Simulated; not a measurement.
# W7Cr, r2SCAN: a self-consistent calculation at fixed positions

Program: an electronic-structure code (development build), plane waves with its own PAW datasets. The cell is a crystal's, with a point defect. It was generated, and needn't be a real material.

## Input

Lengths are in Å, energies in eV and positions fractional. Keys for the starting density, mixing and convergence are left out.

```yaml
crystal:
  lattice:
    - [-1.605184, 1.629457, 4.996019]
    - [4.861424, -1.619463, 1.677299]
    - [1.600224, 4.810111, 1.689773]
  atoms:
    - { symbol: W, position: [0.996303, 0.000308, 0.007105] }
    - { symbol: W, position: [0.507285, 0.004466, 0.489644] }
    - { symbol: W, position: [0.760039, 0.510045, 0.24829] }
    - { symbol: W, position: [0.247553, 0.487634, 0.765756] }
    - { symbol: W, position: [0.114622, 0.257043, 0.386958] }
    - { symbol: W, position: [0.6281, 0.242266, 0.871153] }
    - { symbol: W, position: [0.376916, 0.756687, 0.129935] }
    - { symbol: Cr, position: [0.884855, 0.748687, 0.624127] }
kpoints:
  mp_grid: { grid: [4, 4, 4], shift: [0.0, 0.0, 0.5] }
magnetization:
  spin_polarized: false
scf:
  occupations: { method: fermi_dirac }
  lower_state_search: "off"
hamiltonian:
  pseudopotentials: { kind: paw }
  xc: r2scan
basis:
  ecutwfc: 500
```

## Result

- Free energy: -76161.5819 eV per cell, -9520.1977 eV per atom (its zero depends on the PAW datasets)
- Energy extrapolated to zero smearing: -76161.5053 eV per cell
- Valence electrons: 112
- k-points at the start of the run: 32
- Spin: not polarised

Electrons near each atom are the smooth valence density's integral over a sphere (radii in Å: W 1.40, Cr 1.40). The spheres may overlap, only waves up to 11 Å⁻¹ are summed, and the values aren't ionic charges.

| Atom | Electrons |
|---|---|
| W 1 | 12.43 |
| W 2 | 12.37 |
| W 3 | 12.40 |
| W 4 | 12.39 |
| W 5 | 12.40 |
| W 6 | 12.41 |
| W 7 | 12.36 |
| Cr 8 | 13.32 |

Long-wave Fourier components of the smooth valence density, as its integral over the cell times exp(-iG·r), in electrons:

| h k l | d, Å | Re | Im |
|---|---|---|---|
| 0 1 0 | 5.319 | 0.48 | 0.44 |
| 1 0 0 | 4.817 | 2.68 | 1.72 |
| 0 0 1 | 4.673 | -0.65 | 0.09 |
| 1 0 1 | 4.638 | -1.19 | -0.29 |
| 1 -1 0 | 3.829 | -0.29 | -0.27 |
| 0 1 1 | 3.801 | 1.05 | -1.26 |
| 1 1 1 | 3.532 | -1.19 | -0.90 |
| 1 -1 1 | 3.461 | 0.69 | 3.26 |
| 1 1 0 | 3.358 | -3.07 | 2.22 |
| 0 1 -1 | 3.278 | -0.65 | -0.19 |
| 1 0 -1 | 2.760 | -1.11 | -2.82 |
| 2 0 1 | 2.738 | -2.01 | -1.25 |
| 0 2 0 | 2.660 | -2.35 | 0.14 |
| 1 0 2 | 2.659 | 3.08 | -3.21 |

This state isn't known to be the ground state.
